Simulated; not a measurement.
# Pd2InDy, a composed functional +U: a self-consistent calculation at fixed positions

Program: an electronic-structure code (development build), plane waves with its own PAW datasets. The cell is strained, with displaced atoms. It was generated, and needn't be a real material.

## Input

Lengths are in Å, energies in eV and positions fractional. Keys for the starting density, mixing and convergence are left out.

```yaml
crystal:
  lattice:
    - [-0.041163, 3.482682, 3.399272]
    - [3.457677, -0.038886, 3.396995]
    - [3.401482, 3.424211, 0.017309]
  atoms:
    - { symbol: Pd, position: [0.235707, 0.314642, 0.234293] }
    - { symbol: Pd, position: [0.682418, 0.760441, 0.810651] }
    - { symbol: In, position: [0.018454, 0.934967, 0.003761] }
    - { symbol: Dy, position: [0.509908, 0.504155, 0.448533] }
kpoints:
  mp_grid: { grid: [5, 5, 5], shift: [0.5, 0.5, 0.5] }
magnetization:
  spin_polarized: false
scf:
  occupations: { method: fermi_dirac, width: 0.0288 }
hamiltonian:
  pseudopotentials: { kind: paw }
  xc: { exchange: { b88: 0.78, pbe: 0.22 }, correlation: pbe }
  hubbard:
    projectors: all-electron-ortho-atomic
    sites: [{ species: Dy, l: f, u_eff: 3.97 }]
basis:
  ecutwfc: 420
```

## Result

- Free energy: -30212.2689 eV per cell, -7553.0672 eV per atom (its zero depends on the PAW datasets)
- Energy extrapolated to zero smearing: -30212.2636 eV per cell
- Valence electrons: 69
- k-points at the start of the run: 63
- Spin: not polarised

Electrons near each atom are the smooth valence density's integral over a sphere (radii in Å: Pd 1.40, In 1.40, Dy 1.40). The spheres may overlap, only waves up to 11 Å⁻¹ are summed, and the values aren't ionic charges.

| Atom | Electrons |
|---|---|
| Pd 1 | 17.35 |
| Pd 2 | 17.35 |
| In 3 | 11.58 |
| Dy 4 | 18.12 |

Eigenvalues of the Hubbard occupation matrices (for one spin):

- Dy 4 4f: 0.01 0.01 0.91 0.99 0.99 0.99 0.99

Long-wave Fourier components of the smooth valence density, as its integral over the cell times exp(-iG·r), in electrons:

| h k l | d, Å | Re | Im |
|---|---|---|---|
| 1 0 0 | 4.007 | -10.3 | -1.33 |
| 0 1 0 | 4.003 | -11.2 | 5.21 |
| 1 1 1 | 3.945 | -2.94 | -1.36 |
| 0 0 1 | 3.918 | 1.61 | -5.89 |
| 1 0 1 | 3.472 | -3.78 | -0.58 |
| 0 1 1 | 3.449 | -2.75 | 16.8 |
| 1 1 0 | 3.389 | -2.34 | 0.69 |
| 1 -1 0 | 2.482 | 33.5 | 5.78 |
| 2 1 1 | 2.432 | 34.9 | 5.30 |
| 1 2 1 | 2.423 | 32.4 | -0.41 |
| 0 1 -1 | 2.418 | 32.8 | -2.78 |
| 1 1 2 | 2.413 | 32.9 | 2.22 |
| 1 0 -1 | 2.412 | 31.9 | 2.20 |
| 2 0 1 | 2.106 | -2.81 | -2.62 |

This state isn't known to be the ground state.
